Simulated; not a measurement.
# Y2Cr2N8, revPBE: a self-consistent calculation at fixed positions

Program: an electronic-structure code (development build), plane waves with its own PAW datasets. The cell is a known structure type with other elements put in, at an estimated volume. It was generated, and needn't be a real material.

## Input

Lengths are in Å, energies in eV and positions fractional. Keys for the starting density, mixing and convergence are left out.

```yaml
crystal:
  lattice:
    - [-3.6209381, 3.6209381, 3.18257644]
    - [3.6209381, -3.6209381, 3.18257644]
    - [3.6209381, 3.6209381, -3.18257644]
  atoms:
    - { symbol: "Y", position: [0.0, 0.0, 0.0] }
    - { symbol: "Y", position: [0.75, 0.25, 0.5] }
    - { symbol: Cr, position: [0.5, 0.5, 0.0] }
    - { symbol: Cr, position: [0.25, 0.75, 0.5] }
    - { symbol: "N", position: [0.514, 0.332, 0.182] }
    - { symbol: "N", position: [0.082, 0.4, 0.318] }
    - { symbol: "N", position: [0.15, 0.332, 0.818] }
    - { symbol: "N", position: [0.082, 0.764, 0.682] }
    - { symbol: "N", position: [0.236, 0.918, 0.318] }
    - { symbol: "N", position: [0.668, 0.486, 0.818] }
    - { symbol: "N", position: [0.6, 0.918, 0.682] }
    - { symbol: "N", position: [0.668, 0.85, 0.182] }
kpoints:
  mp_grid: { grid: [4, 4, 4], shift: [0.5, 0.5, 0.5] }
magnetization:
  spin_polarized: false
scf:
  occupations: { method: fermi_dirac, width: 0.0736 }
  lower_state_search: "off"
hamiltonian:
  pseudopotentials: { kind: paw }
  xc: revpbe
basis:
  ecutwfc: 420
```

## Result

- Free energy: -17548.8242 eV per cell, -1462.4020 eV per atom (its zero depends on the PAW datasets)
- Energy extrapolated to zero smearing: -17548.7538 eV per cell
- Valence electrons: 90
- k-points at the start of the run: 11
- Spin: not polarised

Electrons near each atom are the smooth valence density's integral over a sphere (radii in Å: Y 1.40, Cr 1.40, N 1.02). The spheres may overlap, only waves up to 11 Å⁻¹ are summed, and the values aren't ionic charges.

| Atom | Electrons |
|---|---|
| Y 1 | 8.99 |
| Y 2 | 8.99 |
| Cr 3 | 16.12 |
| Cr 4 | 16.12 |
| N 5 | 4.79 |
| N 6 | 4.79 |
| N 7 | 4.79 |
| N 8 | 4.79 |
| N 9 | 4.79 |
| N 10 | 4.79 |
| N 11 | 4.79 |
| N 12 | 4.79 |

Long-wave Fourier components of the smooth valence density, as its integral over the cell times exp(-iG·r), in electrons:

| h k l | d, Å | Re | Im |
|---|---|---|---|
| 0 1 0 | 4.781 | -5.42 | 5.42 |
| 0 1 -1 | 4.781 | -5.42 | -5.42 |
| 1 0 0 | 4.781 | -5.42 | -5.42 |
| 1 0 -1 | 4.781 | -5.42 | 5.42 |
| 1 -1 1 | 3.621 | 38.6 | 0.00 |
| 1 -1 -1 | 3.621 | 38.6 | 0.00 |
| 0 1 1 | 2.886 | -9.32 | -9.32 |
| 0 1 -2 | 2.886 | -9.32 | 9.32 |
| 1 0 1 | 2.886 | -9.32 | 9.32 |
| 1 0 -2 | 2.886 | -9.32 | -9.32 |
| 1 -2 0 | 2.886 | -9.32 | 9.32 |
| 1 -2 1 | 2.886 | -9.32 | -9.32 |
| 2 -1 0 | 2.886 | -9.32 | 9.32 |
| 2 -1 -1 | 2.886 | -9.32 | -9.32 |

This state isn't known to be the ground state.
